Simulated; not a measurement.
# Ag4Sc, PBE: a self-consistent calculation at fixed positions

Program: an electronic-structure code (development build), plane waves with its own PAW datasets. The cell is strained, with displaced atoms. It was generated, and needn't be a real material.

## Input

Lengths are in Å, energies in eV and positions fractional. Keys for the starting density, mixing and convergence are left out.

```yaml
crystal:
  lattice:
    - [-0.10186, -0.039586, 4.162937]
    - [3.189465, -3.415105, 2.031158]
    - [3.357628, 3.481408, -2.195742]
  atoms:
    - { symbol: Ag, position: [0.368121, 0.780114, 0.6208] }
    - { symbol: Ag, position: [0.186048, 0.389172, 0.772884] }
    - { symbol: Ag, position: [0.59987, 0.245784, 0.369897] }
    - { symbol: Ag, position: [0.71813, 0.63141, 0.193877] }
    - { symbol: Sc, position: [0.886788, 0.036501, 0.921137] }
kpoints:
  mp_grid: { grid: [5, 4, 4], shift: [0.0, 0.5, 0.5] }
magnetization:
  spin_polarized: false
scf:
  occupations: { method: fermi_dirac, width: 0.0283 }
  lower_state_search: "off"
hamiltonian:
  pseudopotentials: { kind: paw }
  xc: pbe
basis:
  ecutwfc: 420
```

## Result

- Free energy: -32498.2634 eV per cell, -6499.6527 eV per atom (its zero depends on the PAW datasets)
- Energy extrapolated to zero smearing: -32498.2608 eV per cell
- Valence electrons: 87
- k-points at the start of the run: 40
- Spin: not polarised

Electrons near each atom are the smooth valence density's integral over a sphere (radii in Å: Ag 1.40, Sc 1.40). The spheres may overlap, only waves up to 11 Å⁻¹ are summed, and the values aren't ionic charges.

| Atom | Electrons |
|---|---|
| Ag 1 | 18.15 |
| Ag 2 | 18.19 |
| Ag 3 | 18.15 |
| Ag 4 | 18.10 |
| Sc 5 | 9.50 |

Long-wave Fourier components of the smooth valence density, as its integral over the cell times exp(-iG·r), in electrons:

| h k l | d, Å | Re | Im |
|---|---|---|---|
| 0 0 1 | 4.778 | -7.26 | 4.19 |
| 0 1 0 | 4.688 | -11.4 | -0.71 |
| 1 0 -1 | 3.590 | -17.6 | -3.55 |
| 1 1 -1 | 3.584 | -8.29 | 1.83 |
| 1 0 0 | 3.527 | -12.8 | 3.38 |
| 1 1 0 | 3.433 | 1.80 | -1.38 |
| 0 1 -1 | 3.428 | -0.61 | -2.64 |
| 0 1 1 | 3.270 | -1.32 | 3.43 |
| 1 1 -2 | 2.512 | 43.3 | -2.70 |
| 1 0 -2 | 2.482 | 7.40 | -1.95 |
| 1 -1 0 | 2.447 | -0.25 | 5.98 |
| 1 -1 -1 | 2.437 | 44.0 | 10.4 |
| 1 2 -1 | 2.432 | 5.64 | -0.28 |
| 1 0 1 | 2.420 | 41.4 | 15.6 |

This state isn't known to be the ground state.
